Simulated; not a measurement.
# HfTbRu2As2O2, a composed functional: a self-consistent calculation at fixed positions

Program: an electronic-structure code (development build), plane waves with its own PAW datasets. The cell is a crystal's, with a point defect. It was generated, and needn't be a real material.

## Input

Lengths are in Å, energies in eV and positions fractional. Keys for the starting density, mixing and convergence are left out.

```yaml
crystal:
  lattice:
    - [3.929542, -0.035579, -0.026283]
    - [-0.035579, 4.030108, 0.02214]
    - [-0.052698, 0.044391, 7.907495]
  atoms:
    - { symbol: Hf, position: [0.272109, 0.252605, 0.145797] }
    - { symbol: Tb, position: [0.776558, 0.748386, 0.864106] }
    - { symbol: Ru, position: [0.726838, 0.302204, 0.493528] }
    - { symbol: Ru, position: [0.202656, 0.723455, 0.469208] }
    - { symbol: As, position: [0.285875, 0.234924, 0.642044] }
    - { symbol: As, position: [0.723867, 0.751131, 0.338441] }
    - { symbol: O, position: [0.765293, 0.254303, 0.008824] }
    - { symbol: O, position: [0.317421, 0.707947, 0.99644] }
kpoints:
  mp_grid: { grid: [5, 5, 3], shift: [0.0, 0.5, 0.0] }
magnetization:
  spin_polarized: false
scf:
  occupations: { method: fermi_dirac, width: 0.0486 }
  lower_state_search: "off"
hamiltonian:
  pseudopotentials: { kind: paw }
  xc: { exchange: { rpbe: 0.86, slater: 0.14 }, correlation: pbe }
basis:
  ecutwfc: 420
```

## Result

- Free energy: -48142.7916 eV per cell, -6017.8490 eV per atom (its zero depends on the PAW datasets)
- Energy extrapolated to zero smearing: -48142.6280 eV per cell
- Valence electrons: 119
- k-points at the start of the run: 38
- Spin: not polarised

Electrons near each atom are the smooth valence density's integral over a sphere (radii in Å: Hf 1.40, Tb 1.40, Ru 1.40, As 1.40, O 0.95). The spheres may overlap, only waves up to 11 Å⁻¹ are summed, and the values aren't ionic charges.

| Atom | Electrons |
|---|---|
| Hf 1 | 23.71 |
| Tb 2 | 17.03 |
| Ru 3 | 15.93 |
| Ru 4 | 15.85 |
| As 5 | 14.81 |
| As 6 | 15.18 |
| O 7 | 5.70 |
| O 8 | 5.71 |

Long-wave Fourier components of the smooth valence density, as its integral over the cell times exp(-iG·r), in electrons:

| h k l | d, Å | Re | Im |
|---|---|---|---|
| 0 0 1 | 7.907 | -7.85 | -10.7 |
| 0 1 0 | 4.029 | -6.67 | -5.78 |
| 0 0 2 | 3.953 | 18.2 | -1.38 |
| 1 0 0 | 3.929 | -4.86 | -5.13 |
| 0 1 1 | 3.606 | -2.61 | -0.90 |
| 0 1 -1 | 3.574 | 8.64 | -3.68 |
| 1 0 -1 | 3.537 | 7.36 | -4.86 |
| 1 0 1 | 3.500 | -8.89 | 0.62 |
| 1 -1 0 | 2.838 | 21.2 | -7.81 |
| 0 1 2 | 2.837 | -54.4 | -1.39 |
| 0 1 -2 | 2.807 | 42.5 | 1.66 |
| 1 0 -2 | 2.805 | 42.2 | -3.69 |
| 1 1 0 | 2.788 | -20.6 | 5.29 |
| 1 0 2 | 2.768 | -39.3 | 7.26 |

This state isn't known to be the ground state.
